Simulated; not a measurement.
# CsH, r2SCAN: a self-consistent calculation at fixed positions

Program: an electronic-structure code (development build), plane waves with its own PAW datasets. The cell matches entry 9008622 of the Crystallography Open Database, at 1.004 times its volume per atom.

## Input

Lengths are in Å, energies in eV and positions fractional. Keys for the starting density, mixing and convergence are left out.

```yaml
crystal:
  lattice:
    - [0.0, 3.192244, 3.192244]
    - [3.192244, 0.0, 3.192244]
    - [3.192244, 3.192244, 0.0]
  atoms:
    - { symbol: Cs, position: [0.0, 0.0, 0.0] }
    - { symbol: H, position: [0.5, 0.5, 0.5] }
kpoints:
  mp_grid: { grid: [5, 5, 5], shift: [0.0, 0.0, 0.0] }
magnetization:
  spin_polarized: false
scf:
  occupations: { method: fermi_dirac }
  lower_state_search: "off"
hamiltonian:
  pseudopotentials: { kind: paw }
  xc: r2scan
basis:
  ecutwfc: 500
```

## Result

- Free energy: -5702.3908 eV per cell, -2851.1954 eV per atom (its zero depends on the PAW datasets)
- Energy extrapolated to zero smearing: -5702.3908 eV per cell
- Valence electrons: 10
- k-points at the start of the run: 10
- Spin: not polarised

Electrons near each atom are the smooth valence density's integral over a sphere (radii in Å: Cs 1.40, H 0.66). The spheres may overlap, only waves up to 11 Å⁻¹ are summed, and the values aren't ionic charges.

| Atom | Electrons |
|---|---|
| Cs 1 | 6.68 |
| H 2 | 0.60 |

Long-wave Fourier components of the smooth valence density, as its integral over the cell times exp(-iG·r), in electrons:

| h k l | d, Å | Re | Im |
|---|---|---|---|
| 0 0 1 | 3.686 | 3.20 | 0.00 |
| 0 1 0 | 3.686 | 3.20 | 0.00 |
| 1 0 0 | 3.686 | 3.20 | 0.00 |
| 1 1 1 | 3.686 | 3.20 | 0.00 |
| 0 1 1 | 3.192 | 4.32 | 0.00 |
| 1 0 1 | 3.192 | 4.32 | 0.00 |
| 1 1 0 | 3.192 | 4.32 | 0.00 |
| 0 1 -1 | 2.257 | 1.79 | 0.00 |
| 1 0 -1 | 2.257 | 1.79 | 0.00 |
| 1 1 2 | 2.257 | 1.79 | 0.00 |
| 1 -1 0 | 2.257 | 1.79 | 0.00 |
| 1 2 1 | 2.257 | 1.79 | 0.00 |
| 2 1 1 | 2.257 | 1.79 | 0.00 |
| 0 1 2 | 1.925 | 0.04 | 0.00 |

This state isn't known to be the ground state.
